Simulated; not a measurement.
# As2Se2Nd2, r2SCAN with spin-orbit coupling: a self-consistent calculation at fixed positions

Program: an electronic-structure code (development build), plane waves with its own PAW datasets. The cell is a known structure type with other elements put in, at an estimated volume. It was generated, and needn't be a real material.

## Input

Lengths are in Å, energies in eV and positions fractional. Keys for the starting density, mixing and convergence are left out.

```yaml
crystal:
  lattice:
    - [4.10781, 0.0, 0.0]
    - [0.0, 4.10781, 0.0]
    - [0.0, 0.0, 8.637648]
  atoms:
    - { symbol: As, position: [0.0, 0.0, 0.0] }
    - { symbol: As, position: [0.5, 0.5, 0.0] }
    - { symbol: Se, position: [0.5, 0.0, 0.6315] }
    - { symbol: Se, position: [0.0, 0.5, 0.3685] }
    - { symbol: Nd, position: [0.5, 0.0, 0.2696], spin: 3, spin_axis: [0.0, 0.0, 1.0] }
    - { symbol: Nd, position: [0.0, 0.5, 0.7304], spin: -3, spin_axis: [0.0, 0.0, 1.0] }
kpoints:
  mp_grid: { grid: [5, 5, 2], shift: [0.5, 0.5, 0.0] }
magnetization:
  noncollinear: true
  spin_orbit: true
scf:
  occupations: { method: fermi_dirac }
hamiltonian:
  pseudopotentials: { kind: paw_fr }
  xc: r2scan
basis:
  ecutwfc: 500
```

## Result

- Free energy: -35341.3172 eV per cell, -5890.2195 eV per atom (its zero depends on the PAW datasets)
- Energy extrapolated to zero smearing: -35341.2896 eV per cell
- Valence electrons: 90
- k-points at the start of the run: 12
- Spin: spinor wavefunctions
- Total spin moment of the cell: about (0.0, 0.0, 0.0) μB

Electrons near each atom are the smooth valence density's integral over a sphere (radii in Å: As 1.40, Se 1.40, Nd 1.40). The spheres may overlap, only waves up to 11 Å⁻¹ are summed, and the values aren't ionic charges. The spin moments are the program's own, under a smooth weight round each atom that overlaps its neighbours', so an atom can show some of a neighbour's spin and they needn't add up to the total.

| Atom | Electrons | Spin moment (x, y, z), μB |
|---|---|---|
| As 1 | 13.95 | 0.00, 0.00, 0.00 |
| As 2 | 13.95 | 0.00, 0.00, 0.00 |
| Se 3 | 15.12 | 0.00, 0.00, 0.03 |
| Se 4 | 15.12 | 0.00, 0.00, -0.03 |
| Nd 5 | 11.46 | 0.00, 0.00, 2.87 |
| Nd 6 | 11.46 | 0.00, 0.00, -2.87 |

Long-wave Fourier components of the smooth valence density, as the integral over the cell of the density times exp(-iG·r), in electrons:

| h k l | d, Å | Re | Im |
|---|---|---|---|
| 0 0 1 | 8.638 | 4.65 | 0.00 |
| 0 0 2 | 4.319 | 4.05 | 0.00 |
| 0 1 1 | 3.710 | 0.00 | 1.98 |
| 0 1 -1 | 3.710 | 0.00 | -1.98 |
| 1 0 1 | 3.710 | 0.00 | -1.98 |
| 1 0 -1 | 3.710 | 0.00 | 1.98 |
| 0 1 2 | 2.977 | 0.00 | -18.6 |
| 0 1 -2 | 2.977 | 0.00 | 18.6 |
| 1 0 2 | 2.977 | 0.00 | 18.6 |
| 1 0 -2 | 2.977 | 0.00 | -18.6 |
| 1 1 0 | 2.905 | -14.1 | 0.00 |
| 1 -1 0 | 2.905 | -14.1 | 0.00 |
| 0 0 3 | 2.879 | 40.4 | 0.00 |
| 1 1 1 | 2.753 | 34.4 | 0.00 |

This state isn't known to be the ground state. An open f shell has many self-consistent states, and a run often ends in a higher one.
